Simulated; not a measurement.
# SbSe, PBE: a self-consistent calculation at fixed positions

Program: an electronic-structure code (development build), plane waves with its own PAW datasets. The cell is a known structure type with other elements put in, at an estimated volume. It was generated, and needn't be a real material.

## Input

Lengths are in Å, energies in eV and positions fractional. Keys for the starting density, mixing and convergence are left out.

```yaml
crystal:
  lattice:
    - [0.0, 3.106991, 3.106991]
    - [3.106991, 0.0, 3.106991]
    - [3.106991, 3.106991, 0.0]
  atoms:
    - { symbol: Sb, position: [0.0, 0.0, 0.0] }
    - { symbol: Se, position: [0.25, 0.25, 0.25] }
kpoints:
  mp_grid: { grid: [5, 5, 5], shift: [0.0, 0.0, 0.0] }
magnetization:
  spin_polarized: false
scf:
  occupations: { method: gaussian, width: 0.0275 }
  lower_state_search: "off"
hamiltonian:
  pseudopotentials: { kind: paw }
  xc: pbe
basis:
  ecutwfc: 420
```

## Result

- Free energy: -11952.6444 eV per cell, -5976.3222 eV per atom (its zero depends on the PAW datasets)
- Energy extrapolated to zero smearing: -11952.6429 eV per cell
- Valence electrons: 31
- k-points at the start of the run: 10
- Spin: not polarised

Electrons near each atom are the smooth valence density's integral over a sphere (radii in Å: Sb 1.40, Se 1.40). The spheres may overlap, only waves up to 11 Å⁻¹ are summed, and the values aren't ionic charges.

| Atom | Electrons |
|---|---|
| Sb 1 | 13.02 |
| Se 2 | 15.08 |

Long-wave Fourier components of the smooth valence density, as its integral over the cell times exp(-iG·r), in electrons:

| h k l | d, Å | Re | Im |
|---|---|---|---|
| 0 0 1 | 3.588 | 10.0 | -12.0 |
| 0 1 0 | 3.588 | 10.0 | -12.0 |
| 1 0 0 | 3.588 | 10.0 | -12.0 |
| 1 1 1 | 3.588 | 10.0 | 12.0 |
| 0 1 1 | 3.107 | -2.02 | 0.00 |
| 1 0 1 | 3.107 | -2.02 | 0.00 |
| 1 1 0 | 3.107 | -2.02 | 0.00 |
| 0 1 -1 | 2.197 | 15.1 | 0.00 |
| 1 0 -1 | 2.197 | 15.1 | 0.00 |
| 1 1 2 | 2.197 | 15.1 | 0.00 |
| 1 2 1 | 2.197 | 15.1 | 0.00 |
| 1 -1 0 | 2.197 | 15.1 | 0.00 |
| 2 1 1 | 2.197 | 15.1 | 0.00 |
| 0 1 2 | 1.874 | 5.40 | 7.25 |

This state isn't known to be the ground state.
